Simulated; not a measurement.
# B4Pd4Ir4, a composed functional: a self-consistent calculation at fixed positions

Program: an electronic-structure code (development build), plane waves with its own PAW datasets. The cell is strained, with displaced atoms. It was generated, and needn't be a real material.

## Input

Lengths are in Å, energies in eV and positions fractional. Keys for the starting density, mixing and convergence are left out.

```yaml
crystal:
  lattice:
    - [0.016595, 4.332401, 3.24076]
    - [0.025934, -4.351285, 3.265776]
    - [4.997591, 0.004048, -3.220731]
  atoms:
    - { symbol: B, position: [0.699154, 0.30988, 0.964446] }
    - { symbol: B, position: [0.353317, 0.733332, 0.038129] }
    - { symbol: B, position: [0.475273, 0.601129, 0.532748] }
    - { symbol: B, position: [0.050585, 0.943661, 0.45925] }
    - { symbol: Pd, position: [0.860895, 0.531836, 0.72721] }
    - { symbol: Pd, position: [0.810794, 0.137796, 0.268611] }
    - { symbol: Pd, position: [0.881493, 0.069954, 0.772952] }
    - { symbol: Pd, position: [0.297942, 0.118617, 0.226618] }
    - { symbol: Ir, position: [0.652624, 0.61351, 0.266446] }
    - { symbol: Ir, position: [0.347209, 0.377926, 0.737102] }
    - { symbol: Ir, position: [0.137441, 0.612847, 0.243632] }
    - { symbol: Ir, position: [0.363238, 0.899732, 0.755601] }
kpoints:
  mp_grid: { grid: [4, 4, 4], shift: [0.5, 0.0, 0.0] }
magnetization:
  spin_polarized: false
scf:
  occupations: { method: gaussian, width: 0.0611 }
  lower_state_search: "off"
hamiltonian:
  pseudopotentials: { kind: paw }
  xc: { exchange: { pbe: 0.69, b88: 0.31 }, correlation: pbe }
basis:
  ecutwfc: 420
```

## Result

- Free energy: -76330.5423 eV per cell, -6360.8785 eV per atom (its zero depends on the PAW datasets)
- Energy extrapolated to zero smearing: -76330.5369 eV per cell
- Valence electrons: 152
- k-points at the start of the run: 32
- Spin: not polarised

Electrons near each atom are the smooth valence density's integral over a sphere (radii in Å: B 1.15, Pd 1.40, Ir 1.40). The spheres may overlap, only waves up to 11 Å⁻¹ are summed, and the values aren't ionic charges.

| Atom | Electrons |
|---|---|
| B 1 | 3.43 |
| B 2 | 3.34 |
| B 3 | 3.41 |
| B 4 | 3.48 |
| Pd 5 | 17.54 |
| Pd 6 | 17.58 |
| Pd 7 | 17.60 |
| Pd 8 | 17.55 |
| Ir 9 | 16.54 |
| Ir 10 | 16.46 |
| Ir 11 | 16.56 |
| Ir 12 | 16.53 |

Long-wave Fourier components of the smooth valence density, as its integral over the cell times exp(-iG·r), in electrons:

| h k l | d, Å | Re | Im |
|---|---|---|---|
| 0 0 1 | 5.019 | -1.04 | -0.16 |
| 0 1 0 | 4.654 | -0.41 | -6.47 |
| 1 0 0 | 4.629 | 4.07 | 0.05 |
| 0 1 -1 | 4.610 | 3.18 | -1.81 |
| 1 0 -1 | 4.595 | -0.68 | -4.39 |
| 1 -1 0 | 4.342 | -2.11 | -0.93 |
| 1 -1 -1 | 3.287 | -2.87 | 0.85 |
| 1 -1 1 | 3.280 | -5.49 | -0.27 |
| 1 1 -1 | 3.253 | -1.66 | 0.85 |
| 0 1 1 | 2.832 | 4.24 | -3.49 |
| 1 0 1 | 2.824 | -2.27 | -1.23 |
| 0 1 -2 | 2.802 | -1.98 | 0.97 |
| 1 0 -2 | 2.801 | 2.88 | -3.63 |
| 1 1 0 | 2.746 | 4.14 | -6.61 |

This state isn't known to be the ground state.
